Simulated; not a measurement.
# W2Mg2, a composed functional: a self-consistent calculation at fixed positions

Program: an electronic-structure code (development build), plane waves with its own PAW datasets. The cell matches entry 9015083 of the Crystallography Open Database, at 1.045 times its volume per atom.

## Input

Lengths are in Å, energies in eV and positions fractional. Keys for the starting density, mixing and convergence are left out.

```yaml
crystal:
  lattice:
    - [4.74886075, 0.0, 0.0]
    - [0.0, 5.74328031, 0.0]
    - [0.02875699, 0.0, 4.99231089]
  atoms:
    - { symbol: W, position: [0.0, 0.182, 0.25] }
    - { symbol: W, position: [0.0, 0.818, 0.75] }
    - { symbol: Mg, position: [0.5, 0.68, 0.25] }
    - { symbol: Mg, position: [0.5, 0.32, 0.75] }
kpoints:
  mp_grid: { grid: [4, 3, 4], shift: [0.5, 0.0, 0.0] }
magnetization:
  spin_polarized: false
scf:
  occupations: { method: fermi_dirac }
  lower_state_search: "off"
hamiltonian:
  pseudopotentials: { kind: paw }
  xc:
    exchange: { pbe: { weight: 1.0, kappa: 0.589, mu: 0.1149 } }
    correlation: pbe
basis:
  ecutwfc: 420
```

## Result

- Free energy: -24256.6271 eV per cell, -6064.1568 eV per atom (its zero depends on the PAW datasets)
- Energy extrapolated to zero smearing: -24256.5352 eV per cell
- Valence electrons: 48
- k-points at the start of the run: 16
- Spin: not polarised

Electrons near each atom are the smooth valence density's integral over a sphere (radii in Å: W 1.40, Mg 1.40). The spheres may overlap, only waves up to 11 Å⁻¹ are summed, and the values aren't ionic charges.

| Atom | Electrons |
|---|---|
| W 1 | 11.70 |
| W 2 | 11.70 |
| Mg 3 | 8.61 |
| Mg 4 | 8.61 |

Long-wave Fourier components of the smooth valence density, as its integral over the cell times exp(-iG·r), in electrons:

| h k l | d, Å | Re | Im |
|---|---|---|---|
| 0 1 0 | 5.743 | 2.15 | 0.00 |
| 1 0 0 | 4.749 | 4.35 | 0.00 |
| 0 1 1 | 3.768 | -2.28 | 0.00 |
| 0 1 -1 | 3.768 | 2.28 | 0.00 |
| 1 1 0 | 3.660 | 13.8 | 0.00 |
| 1 -1 0 | 3.660 | 13.8 | 0.00 |
| 1 1 1 | 2.958 | -25.3 | 0.00 |
| 1 -1 1 | 2.958 | 25.3 | 0.00 |
| 1 1 -1 | 2.945 | 25.2 | 0.00 |
| 1 -1 -1 | 2.945 | -25.2 | 0.00 |
| 0 2 0 | 2.872 | -17.5 | 0.00 |
| 0 0 2 | 2.496 | -24.2 | 0.00 |
| 0 2 1 | 2.489 | -18.5 | 0.00 |
| 0 2 -1 | 2.489 | 18.5 | 0.00 |

This state isn't known to be the ground state.
